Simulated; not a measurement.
# O8As2Dy2, PBE: a self-consistent calculation at fixed positions

Program: an electronic-structure code (development build), plane waves with its own PAW datasets. The cell matches entry 1530308 of the Crystallography Open Database, at 0.974 times its volume per atom.

## Input

Lengths are in Å, energies in eV and positions fractional. Keys for the starting density, mixing and convergence are left out.

```yaml
crystal:
  lattice:
    - [-3.500238, 3.500238, 3.124097]
    - [3.500238, -3.500238, 3.124097]
    - [3.500238, 3.500238, -3.124097]
  atoms:
    - { symbol: O, position: [0.508, 0.327, 0.181] }
    - { symbol: O, position: [0.077, 0.396, 0.319] }
    - { symbol: O, position: [0.146, 0.327, 0.819] }
    - { symbol: O, position: [0.077, 0.758, 0.681] }
    - { symbol: O, position: [0.242, 0.923, 0.319] }
    - { symbol: O, position: [0.673, 0.492, 0.819] }
    - { symbol: O, position: [0.604, 0.923, 0.681] }
    - { symbol: O, position: [0.673, 0.854, 0.181] }
    - { symbol: As, position: [0.5, 0.5, 0.0] }
    - { symbol: As, position: [0.25, 0.75, 0.5] }
    - { symbol: Dy, position: [0.0, 0.0, 0.0] }
    - { symbol: Dy, position: [0.75, 0.25, 0.5] }
kpoints:
  mp_grid: { grid: [4, 4, 4], shift: [0.5, 0.5, 0.5] }
magnetization:
  spin_polarized: false
scf:
  occupations: { method: fermi_dirac }
  lower_state_search: "off"
hamiltonian:
  pseudopotentials: { kind: paw }
  xc: pbe
basis:
  ecutwfc: 420
```

## Result

- Free energy: -35460.8981 eV per cell, -2955.0748 eV per atom (its zero depends on the PAW datasets)
- Energy extrapolated to zero smearing: -35460.0712 eV per cell
- Valence electrons: 118
- k-points at the start of the run: 11
- Spin: not polarised

Electrons near each atom are the smooth valence density's integral over a sphere (radii in Å: O 0.95, As 1.40, Dy 1.40). The spheres may overlap, only waves up to 11 Å⁻¹ are summed, and the values aren't ionic charges.

| Atom | Electrons |
|---|---|
| O 1 | 5.84 |
| O 2 | 5.84 |
| O 3 | 5.84 |
| O 4 | 5.84 |
| O 5 | 5.84 |
| O 6 | 5.84 |
| O 7 | 5.84 |
| O 8 | 5.84 |
| As 9 | 17.20 |
| As 10 | 17.20 |
| Dy 11 | 17.90 |
| Dy 12 | 17.90 |

Long-wave Fourier components of the smooth valence density, as its integral over the cell times exp(-iG·r), in electrons:

| h k l | d, Å | Re | Im |
|---|---|---|---|
| 0 1 0 | 4.662 | 2.22 | -2.22 |
| 0 1 -1 | 4.662 | 2.22 | 2.22 |
| 1 0 0 | 4.662 | 2.22 | 2.22 |
| 1 0 -1 | 4.662 | 2.22 | -2.22 |
| 1 -1 -1 | 3.500 | 55.9 | 0.00 |
| 1 -1 1 | 3.500 | 55.9 | 0.00 |
| 0 1 1 | 2.799 | -4.60 | -4.60 |
| 0 1 -2 | 2.799 | -4.60 | 4.60 |
| 1 0 1 | 2.799 | -4.60 | 4.60 |
| 1 0 -2 | 2.799 | -4.60 | -4.60 |
| 1 -2 0 | 2.799 | -4.60 | 4.60 |
| 1 -2 1 | 2.799 | -4.60 | -4.60 |
| 2 -1 0 | 2.799 | -4.60 | 4.60 |
| 2 -1 -1 | 2.799 | -4.60 | -4.60 |

This state isn't known to be the ground state.
